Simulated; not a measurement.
# Li4P2Cu2, HSE06: a self-consistent calculation at fixed positions

Program: an electronic-structure code (development build), plane waves with its own PAW datasets. The cell matches entry 1528022 of the Crystallography Open Database, at 0.972 times its volume per atom.

## Input

Lengths are in Å, energies in eV and positions fractional. Keys for the starting density, mixing and convergence are left out.

```yaml
crystal:
  lattice:
    - [2.003546, 3.47024, 0.0]
    - [-2.003546, 3.47024, 0.0]
    - [0.0, 0.0, 7.651613]
  atoms:
    - { symbol: Li, position: [0.3333, 0.3334, 0.58] }
    - { symbol: Li, position: [0.6667, 0.6666, 0.42] }
    - { symbol: Li, position: [0.3333, 0.3334, 0.88] }
    - { symbol: Li, position: [0.6667, 0.6666, 0.12] }
    - { symbol: P, position: [0.3333, 0.3334, 0.24] }
    - { symbol: P, position: [0.6667, 0.6666, 0.76] }
    - { symbol: Cu, position: [0.0, 0.0, 0.229] }
    - { symbol: Cu, position: [0.0, 0.0, 0.771] }
kpoints:
  mp_grid: { grid: [3, 3, 2], shift: [0, 0, 0] }
magnetization:
  spin_polarized: false
scf:
  occupations: { method: fermi_dirac }
hamiltonian:
  pseudopotentials: { kind: paw }
  xc: hse06
basis:
  ecutwfc: 420
```

## Result

The hybrid ran on the mesh above. Its free energy and density were then corrected to a 5×5×3 mesh, by adding the change that a PBE run showed between the two meshes.

- Free energy: -15584.2376 eV per cell, -1948.0297 eV per atom (its zero depends on the PAW datasets)
- Valence electrons: 60
- k-points at the start of the run: 8
- Spin: not polarised

Electrons near each atom are the smooth valence density's integral over a sphere (radii in Å: Li 1.40, P 1.39, Cu 1.40). The spheres may overlap, only waves up to 11 Å⁻¹ are summed, and the values aren't ionic charges.

| Atom | Electrons |
|---|---|
| Li 1 | 2.87 |
| Li 2 | 2.87 |
| Li 3 | 3.16 |
| Li 4 | 3.16 |
| P 5 | 4.77 |
| P 6 | 4.77 |
| Cu 7 | 18.81 |
| Cu 8 | 18.81 |

Long-wave Fourier components of the smooth valence density, as the integral over the cell of the density times exp(-iG·r), in electrons:

| h k l | d, Å | Re | Im |
|---|---|---|---|
| 0 0 1 | 7.652 | 4.55 | 0.00 |
| 0 0 2 | 3.826 | -33.9 | 0.00 |
| 0 1 0 | 3.470 | 24.5 | 0.00 |
| 1 1 0 | 3.470 | 24.5 | 0.00 |
| 1 0 0 | 3.470 | 24.5 | 0.00 |
| 0 1 1 | 3.160 | 4.44 | 0.00 |
| 0 1 -1 | 3.160 | 3.71 | 0.00 |
| 1 1 1 | 3.160 | 3.71 | 0.00 |
| 1 1 -1 | 3.160 | 4.44 | 0.00 |
| 1 0 1 | 3.160 | 4.44 | 0.00 |
| 1 0 -1 | 3.160 | 3.71 | 0.00 |
| 0 1 2 | 2.570 | -25.7 | 0.00 |
| 0 1 -2 | 2.570 | -26.2 | 0.00 |
| 1 0 2 | 2.570 | -25.7 | 0.00 |

This state isn't known to be the ground state.
